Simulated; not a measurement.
# H3LaNi, PBE with spin-orbit coupling: a self-consistent calculation at fixed positions

Program: an electronic-structure code (development build), plane waves with its own PAW datasets. The cell is a known structure type with other elements put in, at an estimated volume. It was generated, and needn't be a real material.

## Input

Lengths are in Å, energies in eV and positions fractional. Keys for the starting density, mixing and convergence are left out.

```yaml
crystal:
  lattice:
    - [3.713083, 0.0, 0.0]
    - [0.0, 3.713083, 0.0]
    - [0.0, 0.0, 3.713083]
  atoms:
    - { symbol: H, position: [0.5, 0.0, 0.0] }
    - { symbol: H, position: [0.0, 0.5, 0.0] }
    - { symbol: H, position: [0.0, 0.0, 0.5] }
    - { symbol: La, position: [0.5, 0.5, 0.5] }
    - { symbol: Ni, position: [0.0, 0.0, 0.0] }
kpoints:
  mp_grid: { grid: [5, 5, 5], shift: [0.0, 0.0, 0.0] }
magnetization:
  noncollinear: true
  spin_orbit: true
scf:
  occupations: { method: fermi_dirac, width: 0.1069 }
hamiltonian:
  pseudopotentials: { kind: paw_fr }
  xc: pbe
basis:
  ecutwfc: 420
```

## Result

- Free energy: -12145.2458 eV per cell, -2429.0492 eV per atom (its zero depends on the PAW datasets)
- Energy extrapolated to zero smearing: -12145.2113 eV per cell
- Valence electrons: 32
- k-points at the start of the run: 10
- Spin: spinor wavefunctions, with every site's spin moment under 0.01 μB

Electrons near each atom are the smooth valence density's integral over a sphere (radii in Å: H 0.66, La 1.40, Ni 1.38). The spheres may overlap, only waves up to 11 Å⁻¹ are summed, and the values aren't ionic charges.

| Atom | Electrons |
|---|---|
| H 1 | 0.65 |
| H 2 | 0.65 |
| H 3 | 0.65 |
| La 4 | 8.28 |
| Ni 5 | 17.86 |

Long-wave Fourier components of the smooth valence density, as its integral over the cell times exp(-iG·r), in electrons:

| h k l | d, Å | Re | Im |
|---|---|---|---|
| 0 0 1 | 3.713 | 10.2 | 0.00 |
| 0 1 0 | 3.713 | 10.2 | 0.00 |
| 1 0 0 | 3.713 | 10.2 | 0.00 |
| 0 1 1 | 2.626 | 15.2 | 0.00 |
| 0 1 -1 | 2.626 | 15.2 | 0.00 |
| 1 0 1 | 2.626 | 15.2 | 0.00 |
| 1 0 -1 | 2.626 | 15.2 | 0.00 |
| 1 1 0 | 2.626 | 15.2 | 0.00 |
| 1 -1 0 | 2.626 | 15.2 | 0.00 |
| 1 1 1 | 2.144 | 7.75 | 0.00 |
| 1 1 -1 | 2.144 | 7.75 | 0.00 |
| 1 -1 1 | 2.144 | 7.75 | 0.00 |
| 1 -1 -1 | 2.144 | 7.75 | 0.00 |
| 0 0 2 | 1.857 | 11.9 | 0.00 |

This state isn't known to be the ground state.
